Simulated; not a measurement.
# Sn2Mn2F12, a composed functional: a self-consistent calculation at fixed positions

Program: an electronic-structure code (development build), plane waves with its own PAW datasets. The cell is a slab in vacuum. It was generated, and needn't be a real material.

## Input

Lengths are in Å, energies in eV and positions fractional. Keys for the starting density, mixing and convergence are left out.

```yaml
crystal:
  lattice:
    - [5.552841, 0.0, 0.0]
    - [-2.557365, 4.657009, 0.0]
    - [0.0, 0.0, 24.69106747]
  atoms:
    - { symbol: Sn, position: [0.910932, 0.108996, 0.37396417] }
    - { symbol: Sn, position: [0.609468, 0.456694, 0.55121028] }
    - { symbol: Mn, position: [0.254398, 0.774285, 0.46546508] }
    - { symbol: Mn, position: [0.972247, 0.134035, 0.64236565] }
    - { symbol: F, position: [0.213845, 0.441989, 0.34425405] }
    - { symbol: F, position: [0.924952, 0.811946, 0.51748706] }
    - { symbol: F, position: [0.022417, 0.277897, 0.45045995] }
    - { symbol: F, position: [0.713553, 0.617869, 0.62858162] }
    - { symbol: F, position: [0.15264, 0.929532, 0.3814866] }
    - { symbol: F, position: [0.858209, 0.288841, 0.55587827] }
    - { symbol: F, position: [0.590514, 0.744804, 0.40960454] }
    - { symbol: F, position: [0.301776, 0.106667, 0.58554866] }
    - { symbol: F, position: [0.51221, 0.300375, 0.47568798] }
    - { symbol: F, position: [0.195221, 0.67062, 0.65574595] }
    - { symbol: F, position: [0.659404, 0.286777, 0.37149714] }
    - { symbol: F, position: [0.36581, 0.63845, 0.54804862] }
kpoints:
  mp_grid: { grid: [4, 4, 1], shift: [0.0, 0.0, 0.0] }
magnetization:
  spin_polarized: false
scf:
  occupations: { method: fermi_dirac }
  lower_state_search: "off"
hamiltonian:
  pseudopotentials: { kind: paw }
  xc: { exchange: b88, correlation: lyp }
efield:
  axis: 3
  dipole_correction: true
basis:
  ecutwfc: 420
```

## Result

- Free energy: -29615.3371 eV per cell, -1850.9586 eV per atom (its zero depends on the PAW datasets)
- Energy extrapolated to zero smearing: -29615.0102 eV per cell
- Valence electrons: 142
- k-points at the start of the run: 10
- Spin: not polarised

Electrons near each atom are the smooth valence density's integral over a sphere (radii in Å: Sn 1.40, Mn 1.40, F 0.96). The spheres may overlap, only waves up to 11 Å⁻¹ are summed, and the values aren't ionic charges.

| Atom | Electrons |
|---|---|
| Sn 1 | 12.51 |
| Sn 2 | 12.65 |
| Mn 3 | 13.51 |
| Mn 4 | 13.42 |
| F 5 | 6.69 |
| F 6 | 6.67 |
| F 7 | 6.67 |
| F 8 | 6.66 |
| F 9 | 6.66 |
| F 10 | 6.69 |
| F 11 | 6.63 |
| F 12 | 6.67 |
| F 13 | 6.67 |
| F 14 | 6.53 |
| F 15 | 6.63 |
| F 16 | 6.68 |

Long-wave Fourier components of the smooth valence density, as its integral over the cell times exp(-iG·r), in electrons:

| h k l | d, Å | Re | Im |
|---|---|---|---|
| 0 0 1 | 24.691 | -115 | 0.07 |
| 0 0 2 | 12.345 | 51.4 | 0.54 |
| 0 0 3 | 8.230 | 8.17 | -0.97 |
| 0 0 4 | 6.173 | -32.2 | -0.62 |
| 0 0 5 | 4.938 | 18.6 | 4.88 |
| 1 0 0 | 4.867 | 13.0 | -4.01 |
| 1 0 1 | 4.775 | -8.59 | 4.79 |
| 1 0 -1 | 4.775 | -3.38 | 1.01 |
| 1 -1 0 | 4.670 | 5.00 | 7.26 |
| 0 1 0 | 4.657 | -3.31 | -7.50 |
| 1 -1 1 | 4.589 | 2.11 | 3.42 |
| 1 -1 -1 | 4.589 | -8.17 | -6.00 |
| 0 1 1 | 4.576 | 0.04 | -1.04 |
| 0 1 -1 | 4.576 | 7.94 | 8.79 |

This state isn't known to be the ground state.
